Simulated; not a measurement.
# In4S8Mn2, PBE: a self-consistent calculation at fixed positions

Program: an electronic-structure code (development build), plane waves with its own PAW datasets. The cell is disordered. It was generated, and needn't be a real material.

## Input

Lengths are in Å, energies in eV and positions fractional. Keys for the starting density, mixing and convergence are left out.

```yaml
crystal:
  lattice:
    - [6.196259, -0.706532, -0.295674]
    - [0.949426, 7.589644, 1.058131]
    - [0.710996, 0.458775, 6.677716]
  atoms:
    - { symbol: In, position: [0.401695, 0.51664, 0.509172] }
    - { symbol: In, position: [0.219763, 0.938464, 0.163124] }
    - { symbol: In, position: [0.641624, 0.078542, 0.443904] }
    - { symbol: In, position: [0.934719, 0.667057, 0.482182] }
    - { symbol: S, position: [0.952294, 0.596667, 0.039027] }
    - { symbol: S, position: [0.667793, 0.074011, 0.01628] }
    - { symbol: S, position: [0.619441, 0.745087, 0.179763] }
    - { symbol: S, position: [0.961158, 0.251985, 0.140083] }
    - { symbol: S, position: [0.358592, 0.15096, 0.769569] }
    - { symbol: S, position: [0.754735, 0.342035, 0.719926] }
    - { symbol: S, position: [0.078575, 0.262848, 0.497943] }
    - { symbol: S, position: [0.290248, 0.425028, 0.937932] }
    - { symbol: Mn, position: [0.440999, 0.78217, 0.792837] }
    - { symbol: Mn, position: [0.979265, 0.933473, 0.766456] }
kpoints:
  mp_grid: { grid: [3, 3, 3], shift: [0.5, 0.0, 0.0] }
magnetization:
  spin_polarized: false
scf:
  occupations: { method: fermi_dirac }
  lower_state_search: "off"
hamiltonian:
  pseudopotentials: { kind: paw }
  xc: pbe
basis:
  ecutwfc: 420
```

## Result

- Free energy: -37395.4923 eV per cell, -2671.1066 eV per atom (its zero depends on the PAW datasets)
- Energy extrapolated to zero smearing: -37395.1429 eV per cell
- Valence electrons: 130
- k-points at the start of the run: 14
- Spin: not polarised

Electrons near each atom are the smooth valence density's integral over a sphere (radii in Å: In 1.40, S 1.32, Mn 1.40). The spheres may overlap, only waves up to 11 Å⁻¹ are summed, and the values aren't ionic charges.

| Atom | Electrons |
|---|---|
| In 1 | 11.32 |
| In 2 | 11.31 |
| In 3 | 11.28 |
| In 4 | 11.29 |
| S 5 | 5.01 |
| S 6 | 5.11 |
| S 7 | 5.14 |
| S 8 | 5.09 |
| S 9 | 5.13 |
| S 10 | 5.08 |
| S 11 | 5.07 |
| S 12 | 5.05 |
| Mn 13 | 13.82 |
| Mn 14 | 13.85 |

Long-wave Fourier components of the smooth valence density, as its integral over the cell times exp(-iG·r), in electrons:

| h k l | d, Å | Re | Im |
|---|---|---|---|
| 0 1 0 | 7.539 | 14.4 | 14.0 |
| 0 0 1 | 6.564 | -7.61 | 14.3 |
| 1 0 0 | 6.235 | 0.67 | -3.19 |
| 0 1 1 | 5.584 | 6.06 | 5.05 |
| 1 -1 0 | 4.821 | -1.80 | 4.62 |
| 1 1 0 | 4.789 | 7.19 | 3.13 |
| 1 0 1 | 4.639 | 4.67 | -11.7 |
| 0 1 -1 | 4.493 | 16.9 | 0.41 |
| 1 0 -1 | 4.411 | -0.26 | -4.03 |
| 1 1 1 | 4.240 | -1.20 | -5.83 |
| 1 -1 -1 | 4.083 | 2.36 | -9.19 |
| 0 2 0 | 3.770 | 5.08 | -0.37 |
| 1 -1 1 | 3.714 | -7.50 | 6.77 |
| 0 2 1 | 3.624 | -15.5 | 11.6 |

This state isn't known to be the ground state.
